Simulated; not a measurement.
# Ni2Sn2F12, r2SCAN: a self-consistent calculation at fixed positions

Program: an electronic-structure code (development build), plane waves with its own PAW datasets. The cell is a slab in vacuum. It was generated, and needn't be a real material.

## Input

Lengths are in Å, energies in eV and positions fractional. Keys for the starting density, mixing and convergence are left out.

```yaml
crystal:
  lattice:
    - [5.375098, 0.0, 0.0]
    - [-2.513441, -4.963704, 0.0]
    - [0.0, 0.0, 16.887122]
  atoms:
    - { symbol: Ni, position: [0.63438, 0.398811, 0.112351] }
    - { symbol: Ni, position: [0.967381, 0.17087, 0.362001] }
    - { symbol: Sn, position: [0.297887, 0.748187, 0.239213] }
    - { symbol: Sn, position: [0.632399, 0.537912, 0.496632] }
    - { symbol: F, position: [0.080959, 0.188858, 0.066715] }
    - { symbol: F, position: [0.468055, 0.945121, 0.342852] }
    - { symbol: F, position: [0.139899, 0.033514, 0.227213] }
    - { symbol: F, position: [0.491903, 0.822165, 0.50487] }
    - { symbol: F, position: [0.642572, 0.084089, 0.180955] }
    - { symbol: F, position: [0.97958, 0.809256, 0.446796] }
    - { symbol: F, position: [0.136496, 0.571692, 0.126157] }
    - { symbol: F, position: [0.478831, 0.385704, 0.39155] }
    - { symbol: F, position: [0.500305, 0.539557, 0.230367] }
    - { symbol: F, position: [0.830256, 0.262677, 0.484924] }
    - { symbol: F, position: [0.619055, 0.688997, 0.018456] }
    - { symbol: F, position: [0.87586, 0.492418, 0.279834] }
kpoints:
  mp_grid: { grid: [4, 4, 1], shift: [0.0, 0.0, 0.0] }
magnetization:
  spin_polarized: false
scf:
  occupations: { method: fermi_dirac, width: 0.0583 }
  lower_state_search: "off"
hamiltonian:
  pseudopotentials: { kind: paw }
  xc: r2scan
basis:
  ecutwfc: 500
```

## Result

- Free energy: -33471.9394 eV per cell, -2091.9962 eV per atom (its zero depends on the PAW datasets)
- Energy extrapolated to zero smearing: -33471.7948 eV per cell
- Valence electrons: 148
- k-points at the start of the run: 10
- Spin: not polarised

Electrons near each atom are the smooth valence density's integral over a sphere (radii in Å: Ni 1.38, Sn 1.40, F 0.96). The spheres may overlap, only waves up to 11 Å⁻¹ are summed, and the values aren't ionic charges.

| Atom | Electrons |
|---|---|
| Ni 1 | 16.47 |
| Ni 2 | 16.48 |
| Sn 3 | 12.25 |
| Sn 4 | 12.24 |
| F 5 | 6.42 |
| F 6 | 6.67 |
| F 7 | 6.65 |
| F 8 | 6.64 |
| F 9 | 6.66 |
| F 10 | 6.70 |
| F 11 | 6.62 |
| F 12 | 6.69 |
| F 13 | 6.72 |
| F 14 | 6.61 |
| F 15 | 6.47 |
| F 16 | 6.63 |

Long-wave Fourier components of the smooth valence density, as the integral over the cell of the density times exp(-iG·r), in electrons:

| h k l | d, Å | Re | Im |
|---|---|---|---|
| 0 0 1 | 16.887 | -18.6 | -87.4 |
| 0 0 2 | 8.444 | 4.94 | -2.68 |
| 0 0 3 | 5.629 | -19.6 | -19.1 |
| 0 1 0 | 4.964 | -16.2 | -6.94 |
| 1 0 0 | 4.795 | -11.5 | 17.5 |
| 0 1 1 | 4.762 | -17.0 | 2.99 |
| 0 1 -1 | 4.762 | -0.45 | -6.44 |
| 1 -1 0 | 4.657 | 3.05 | 1.76 |
| 1 0 1 | 4.613 | -5.10 | -6.02 |
| 1 0 -1 | 4.613 | -3.65 | -9.36 |
| 1 -1 1 | 4.489 | 0.78 | 0.66 |
| 1 -1 -1 | 4.489 | 0.19 | -13.4 |
| 0 1 2 | 4.279 | -7.29 | 17.9 |
| 0 1 -2 | 4.279 | -13.3 | -18.7 |

This state isn't known to be the ground state. Spin polarisation was switched off, and a magnetic state may lie much lower.
